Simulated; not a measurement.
# Ba2PdSbO6, r2SCAN: a self-consistent calculation at fixed positions

Program: an electronic-structure code (development build), plane waves with its own PAW datasets. The cell is a known structure type with other elements put in, at an estimated volume. It was generated, and needn't be a real material.

## Input

Lengths are in Å, energies in eV and positions fractional. Keys for the starting density, mixing and convergence are left out.

```yaml
crystal:
  lattice:
    - [0.0, 5.869746, 0.0]
    - [2.943192, -2.934873, 4.148833]
    - [2.974488, 2.934873, -4.148833]
  atoms:
    - { symbol: Ba, position: [0.2484, 0.7509, 0.2541] }
    - { symbol: Ba, position: [0.7516, 0.2491, 0.7459] }
    - { symbol: Pd, position: [0.0, 0.0, 0.0] }
    - { symbol: Sb, position: [0.5, 0.5, 0.5] }
    - { symbol: O, position: [0.2685, 0.3197, 0.7827] }
    - { symbol: O, position: [0.7315, 0.6803, 0.2173] }
    - { symbol: O, position: [0.23882, 0.24252, 0.29688] }
    - { symbol: O, position: [0.29318, 0.75748, 0.70312] }
    - { symbol: O, position: [0.76118, 0.75748, 0.70312] }
    - { symbol: O, position: [0.70682, 0.24252, 0.29688] }
kpoints:
  mp_grid: { grid: [4, 4, 4], shift: [0.0, 0.0, 0.0] }
magnetization:
  spin_polarized: false
scf:
  occupations: { method: fermi_dirac }
  lower_state_search: "off"
hamiltonian:
  pseudopotentials: { kind: paw }
  xc: r2scan
basis:
  ecutwfc: 500
```

## Result

- Free energy: -28828.8306 eV per cell, -2882.8831 eV per atom (its zero depends on the PAW datasets)
- Energy extrapolated to zero smearing: -28828.7830 eV per cell
- Valence electrons: 89
- k-points at the start of the run: 24
- Spin: not polarised

Electrons near each atom are the smooth valence density's integral over a sphere (radii in Å: Ba 1.40, Pd 1.40, Sb 1.40, O 0.95). The spheres may overlap, only waves up to 11 Å⁻¹ are summed, and the values aren't ionic charges.

| Atom | Electrons |
|---|---|
| Ba 1 | 7.38 |
| Ba 2 | 7.38 |
| Pd 3 | 16.91 |
| Sb 4 | 14.22 |
| O 5 | 5.72 |
| O 6 | 5.72 |
| O 7 | 5.72 |
| O 8 | 5.72 |
| O 9 | 5.72 |
| O 10 | 5.72 |

Long-wave Fourier components of the smooth valence density, as its integral over the cell times exp(-iG·r), in electrons:

| h k l | d, Å | Re | Im |
|---|---|---|---|
| 0 0 1 | 4.827 | -1.22 | 0.00 |
| 0 1 0 | 4.809 | -0.30 | 0.00 |
| 1 0 0 | 4.792 | -0.07 | 0.00 |
| 1 -1 1 | 4.792 | -0.07 | 0.00 |
| 1 0 1 | 4.167 | 24.0 | 0.00 |
| 1 -1 0 | 4.167 | 24.0 | 0.00 |
| 0 1 -1 | 4.149 | 23.3 | 0.00 |
| 0 1 1 | 2.959 | 16.3 | 0.00 |
| 1 0 -1 | 2.944 | 18.3 | 0.00 |
| 1 -1 2 | 2.944 | 18.3 | 0.00 |
| 1 1 0 | 2.936 | 18.4 | 0.00 |
| 1 -2 1 | 2.936 | 18.4 | 0.00 |
| 2 -1 1 | 2.935 | 17.7 | 0.00 |
| 1 0 2 | 2.520 | 8.03 | 0.00 |

This state isn't known to be the ground state.
